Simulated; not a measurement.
# Cm2O4, PBE +U: a self-consistent calculation at fixed positions

Program: an electronic-structure code (development build), plane waves with its own PAW datasets. The cell is a known structure type with other elements put in, at an estimated volume. It was generated, and needn't be a real material.

## Input

Lengths are in Å, energies in eV and positions fractional. Keys for the starting density, mixing and convergence are left out.

```yaml
crystal:
  lattice:
    - [2.72090665, 2.72090665, 0.0]
    - [-2.72090665, 2.72090665, 0.0]
    - [0.0, 0.0, 5.44181331]
  atoms:
    - { symbol: Cm, position: [0.0, 0.0, 0.0], spin: 6.0 }
    - { symbol: Cm, position: [0.5, 0.5, 0.5], spin: 6.0 }
    - { symbol: O, position: [0.5, 0.0, 0.25] }
    - { symbol: O, position: [0.0, 0.5, 0.75] }
    - { symbol: O, position: [0.5, 0.0, 0.75] }
    - { symbol: O, position: [0.0, 0.5, 0.25] }
kpoints:
  mp_grid: { grid: [5, 5, 4], shift: [0.0, 0.0, 0.5] }
magnetization:
  spin_polarized: true
scf:
  occupations: { method: fermi_dirac }
hamiltonian:
  pseudopotentials: { kind: paw }
  xc: pbe
  hubbard:
    projectors: all-electron-ortho-atomic
    sites: [{ species: Cm, l: f, u_eff: 6.21 }]
basis:
  ecutwfc: 420
```

## Result

- Free energy: -34662.4379 eV per cell, -5777.0730 eV per atom (its zero depends on the PAW datasets)
- Energy extrapolated to zero smearing: -34662.3757 eV per cell
- Valence electrons: 60
- k-points at the start of the run: 12
- Spin: collinear
- Total spin moment of the cell: about 12.0 μB

Electrons near each atom are the smooth valence density's integral over a sphere (radii in Å: Cm 1.40, O 0.95). The spheres may overlap, only waves up to 11 Å⁻¹ are summed, and the values aren't ionic charges. The spin moments are the program's own, from other spheres that don't overlap.

| Atom | Electrons | Spin moment, μB |
|---|---|---|
| Cm 1 | 15.46 | 6.28 |
| Cm 2 | 15.46 | 6.28 |
| O 3 | 5.65 | -0.40 |
| O 4 | 5.65 | -0.40 |
| O 5 | 5.65 | -0.40 |
| O 6 | 5.65 | -0.40 |

Long-wave Fourier components of the smooth valence density, as its integral over the cell times exp(-iG·r), in electrons:

| h k l | d, Å | Re | Im |
|---|---|---|---|
| 0 1 1 | 3.142 | 20.1 | 0.00 |
| 0 1 -1 | 3.142 | 20.1 | 0.00 |
| 1 0 1 | 3.142 | 20.1 | 0.00 |
| 1 0 -1 | 3.142 | 20.1 | 0.00 |
| 0 0 2 | 2.721 | 0.35 | 0.00 |
| 1 1 0 | 2.721 | 0.36 | 0.00 |
| 1 -1 0 | 2.721 | 0.36 | 0.00 |
| 1 1 2 | 1.924 | 21.5 | 0.00 |
| 1 1 -2 | 1.924 | 21.5 | 0.00 |
| 1 -1 2 | 1.924 | 21.5 | 0.00 |
| 1 -1 -2 | 1.924 | 21.5 | 0.00 |
| 0 2 0 | 1.924 | 21.5 | 0.00 |
| 2 0 0 | 1.924 | 21.5 | 0.00 |
| 0 1 3 | 1.641 | 7.00 | 0.00 |

This state isn't known to be the ground state. An open f shell has many self-consistent states, and a run often ends in a higher one.
